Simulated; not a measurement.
# Ba2Fe4S6, a composed functional: a self-consistent calculation at fixed positions

Program: an electronic-structure code (development build), plane waves with its own PAW datasets. The cell is strained, with displaced atoms. It was generated, and needn't be a real material.

## Input

Lengths are in Å, energies in eV and positions fractional. Keys for the starting density, mixing and convergence are left out.

```yaml
crystal:
  lattice:
    - [4.34782, 5.527635, -0.027639]
    - [4.295432, -5.48662, -0.003364]
    - [0.018658, 0.011437, -5.293603]
  atoms:
    - { symbol: Ba, position: [0.687828, 0.315882, 0.746271] }
    - { symbol: Ba, position: [0.319765, 0.687377, 0.247595] }
    - { symbol: Fe, position: [0.84626, 0.838145, 0.007902] }
    - { symbol: Fe, position: [0.158579, 0.156505, 0.491924] }
    - { symbol: Fe, position: [0.157749, 0.154024, 0.990699] }
    - { symbol: Fe, position: [0.844383, 0.848318, 0.501218] }
    - { symbol: S, position: [0.583116, 0.833368, 0.747642] }
    - { symbol: S, position: [0.406428, 0.168617, 0.248993] }
    - { symbol: S, position: [0.829263, 0.581391, 0.258163] }
    - { symbol: S, position: [0.171043, 0.415194, 0.755248] }
    - { symbol: S, position: [0.111616, 0.882512, 0.749323] }
    - { symbol: S, position: [0.88423, 0.117307, 0.253781] }
kpoints:
  mp_grid: { grid: [3, 3, 4], shift: [0.0, 0.5, 0.0] }
magnetization:
  spin_polarized: false
scf:
  occupations: { method: fermi_dirac }
  lower_state_search: "off"
hamiltonian:
  pseudopotentials: { kind: paw }
  xc: { exchange: { rpbe: 0.33, rpw86: 0.67 }, correlation: lda }
total_charge: 1
basis:
  ecutwfc: 420
```

## Result

- Free energy: -35813.8454 eV per cell, -2984.4871 eV per atom (its zero depends on the PAW datasets)
- Energy extrapolated to zero smearing: -35813.6954 eV per cell
- Valence electrons: 119
- k-points at the start of the run: 19
- Spin: not polarised

Electrons near each atom are the smooth valence density's integral over a sphere (radii in Å: Ba 1.40, Fe 1.40, S 1.32). The spheres may overlap, only waves up to 11 Å⁻¹ are summed, and the values aren't ionic charges.

| Atom | Electrons |
|---|---|
| Ba 1 | 7.31 |
| Ba 2 | 7.31 |
| Fe 3 | 15.97 |
| Fe 4 | 16.08 |
| Fe 5 | 16.08 |
| Fe 6 | 16.06 |
| S 7 | 5.41 |
| S 8 | 5.49 |
| S 9 | 5.44 |
| S 10 | 5.44 |
| S 11 | 5.56 |
| S 12 | 5.53 |

Long-wave Fourier components of the smooth valence density, as its integral over the cell times exp(-iG·r), in electrons:

| h k l | d, Å | Re | Im |
|---|---|---|---|
| 1 0 0 | 6.831 | 30.5 | -0.40 |
| 0 1 0 | 6.768 | 30.6 | 0.10 |
| 1 -1 0 | 5.507 | 49.4 | -0.72 |
| 0 0 1 | 5.293 | -0.34 | -0.47 |
| 1 1 0 | 4.321 | -15.5 | -0.42 |
| 1 0 1 | 4.201 | -1.28 | -0.77 |
| 0 1 1 | 4.176 | 1.66 | 0.34 |
| 1 0 -1 | 4.168 | 1.45 | -0.52 |
| 0 1 -1 | 4.164 | -2.77 | 0.81 |
| 1 -1 1 | 3.825 | -0.45 | -1.47 |
| 1 -1 -1 | 3.808 | 0.42 | -0.15 |
| 2 0 0 | 3.415 | -24.3 | 0.90 |
| 2 -1 0 | 3.391 | 33.4 | -1.48 |
| 0 2 0 | 3.384 | -23.7 | 0.01 |

This state isn't known to be the ground state.
